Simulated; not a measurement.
# Fe2O2Co2, a composed functional: a self-consistent calculation at fixed positions

Program: an electronic-structure code (development build), plane waves with its own PAW datasets. The cell is a known structure type with other elements put in, at an estimated volume. It was generated, and needn't be a real material.

## Input

Lengths are in Å, energies in eV and positions fractional. Keys for the starting density, mixing and convergence are left out.

```yaml
crystal:
  lattice:
    - [3.31146, 0.0, 0.0]
    - [0.0, 7.020295, 0.0]
    - [0.0, 0.0, 2.914085]
  atoms:
    - { symbol: Fe, position: [0.0, 0.097, 0.5], spin: 4.0 }
    - { symbol: Fe, position: [0.5, 0.903, 0.0], spin: -4.0 }
    - { symbol: O, position: [0.0, 0.917, 0.0], spin: 0.0 }
    - { symbol: O, position: [0.5, 0.083, 0.5], spin: 0.0 }
    - { symbol: Co, position: [0.0, 0.305, 0.0], spin: -3.0 }
    - { symbol: Co, position: [0.5, 0.695, 0.5], spin: 3.0 }
kpoints:
  mp_grid: { grid: [5, 3, 6], shift: [0, 0, 0] }
magnetization:
  spin_polarized: true
scf:
  occupations: { method: fermi_dirac }
hamiltonian:
  pseudopotentials: { kind: paw }
  xc:
    exchange: hjs_pbesol
    correlation: pbesol
    exx: { coeff: 0.301, omega: 0.253 }
basis:
  ecutwfc: 420
```

## Result

- Free energy: -20237.4206 eV per cell, -3372.9034 eV per atom (its zero depends on the PAW datasets)
- Energy extrapolated to zero smearing: -20237.4045 eV per cell
- Valence electrons: 78
- k-points at the start of the run: 24
- Spin: collinear
- Total spin moment of the cell: about 0.0 μB

Electrons near each atom are the smooth valence density's integral over a sphere (radii in Å: Fe 1.40, O 0.95, Co 1.39). The spheres may overlap, only waves up to 11 Å⁻¹ are summed, and the values aren't ionic charges. The spin moments are the program's own, from other spheres that don't overlap.

| Atom | Electrons | Spin moment, μB |
|---|---|---|
| Fe 1 | 18.72 | -2.31 |
| Fe 2 | 18.72 | 2.31 |
| O 3 | 6.16 | 0.05 |
| O 4 | 6.16 | -0.05 |
| Co 5 | 16.77 | -1.93 |
| Co 6 | 16.77 | 1.93 |

Long-wave Fourier components of the smooth valence density, as its integral over the cell times exp(-iG·r), in electrons:

| h k l | d, Å | Re | Im |
|---|---|---|---|
| 0 1 0 | 7.020 | 23.4 | 0.00 |
| 0 2 0 | 3.510 | -7.81 | 0.00 |
| 1 1 0 | 2.995 | 0.00 | -32.6 |
| 1 -1 0 | 2.995 | 0.00 | 32.6 |
| 0 1 1 | 2.691 | 0.00 | -5.87 |
| 0 1 -1 | 2.691 | 0.00 | -5.87 |
| 1 2 0 | 2.409 | 0.00 | 1.98 |
| 1 -2 0 | 2.409 | 0.00 | -1.98 |
| 0 3 0 | 2.340 | 13.5 | 0.00 |
| 0 2 1 | 2.242 | 0.00 | 36.7 |
| 0 2 -1 | 2.242 | 0.00 | 36.7 |
| 1 0 1 | 2.188 | 9.38 | 0.00 |
| 1 0 -1 | 2.188 | 9.38 | 0.00 |
| 1 1 1 | 2.089 | -15.5 | 0.00 |

This state isn't known to be the ground state.
